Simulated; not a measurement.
# Ba2CaOsO6, a composed functional: a self-consistent calculation at fixed positions

Program: an electronic-structure code (development build), plane waves with its own PAW datasets. The cell matches entry 1529019 of the Crystallography Open Database, at 0.993 times its volume per atom.

## Input

Lengths are in Å, energies in eV and positions fractional. Keys for the starting density, mixing and convergence are left out.

```yaml
crystal:
  lattice:
    - [0.0, 4.16939493, 4.16939493]
    - [4.16939493, 0.0, 4.16939493]
    - [4.16939493, 4.16939493, 0.0]
  atoms:
    - { symbol: Ba, position: [0.25, 0.25, 0.25] }
    - { symbol: Ba, position: [0.75, 0.75, 0.75] }
    - { symbol: Ca, position: [0.5, 0.5, 0.5] }
    - { symbol: Os, position: [0.0, 0.0, 0.0] }
    - { symbol: O, position: [0.767, 0.233, 0.233] }
    - { symbol: O, position: [0.233, 0.767, 0.233] }
    - { symbol: O, position: [0.233, 0.767, 0.767] }
    - { symbol: O, position: [0.767, 0.233, 0.767] }
    - { symbol: O, position: [0.233, 0.233, 0.767] }
    - { symbol: O, position: [0.767, 0.767, 0.233] }
kpoints:
  mp_grid: { grid: [4, 4, 4], shift: [0.0, 0.0, 0.0] }
magnetization:
  spin_polarized: false
scf:
  occupations: { method: fermi_dirac }
  lower_state_search: "off"
hamiltonian:
  pseudopotentials: { kind: paw }
  xc:
    exchange: { pbe: { weight: 1.0, kappa: 0.469, mu: 0.2081 } }
    correlation: pbe
basis:
  ecutwfc: 420
```

## Result

- Free energy: -28411.0290 eV per cell, -2841.1029 eV per atom (its zero depends on the PAW datasets)
- Energy extrapolated to zero smearing: -28410.9234 eV per cell
- Valence electrons: 82
- k-points at the start of the run: 8
- Spin: not polarised

Electrons near each atom are the smooth valence density's integral over a sphere (radii in Å: Ba 1.40, Ca 1.40, Os 1.40, O 0.95). The spheres may overlap, only waves up to 11 Å⁻¹ are summed, and the values aren't ionic charges.

| Atom | Electrons |
|---|---|
| Ba 1 | 7.36 |
| Ba 2 | 7.36 |
| Ca 3 | 8.94 |
| Os 4 | 15.65 |
| O 5 | 5.67 |
| O 6 | 5.67 |
| O 7 | 5.67 |
| O 8 | 5.67 |
| O 9 | 5.67 |
| O 10 | 5.67 |

Long-wave Fourier components of the smooth valence density, as its integral over the cell times exp(-iG·r), in electrons:

| h k l | d, Å | Re | Im |
|---|---|---|---|
| 0 0 1 | 4.814 | 8.08 | 0.00 |
| 0 1 0 | 4.814 | 8.08 | 0.00 |
| 1 0 0 | 4.814 | 8.08 | 0.00 |
| 1 1 1 | 4.814 | 8.08 | 0.00 |
| 0 1 1 | 4.169 | 18.3 | 0.00 |
| 1 0 1 | 4.169 | 18.3 | 0.00 |
| 1 1 0 | 4.169 | 18.3 | 0.00 |
| 0 1 -1 | 2.948 | 12.4 | 0.00 |
| 1 0 -1 | 2.948 | 12.4 | 0.00 |
| 1 1 2 | 2.948 | 12.4 | 0.00 |
| 1 2 1 | 2.948 | 12.4 | 0.00 |
| 1 -1 0 | 2.948 | 12.4 | 0.00 |
| 2 1 1 | 2.948 | 12.4 | 0.00 |
| 1 2 2 | 2.514 | 1.60 | 0.00 |

This state isn't known to be the ground state.
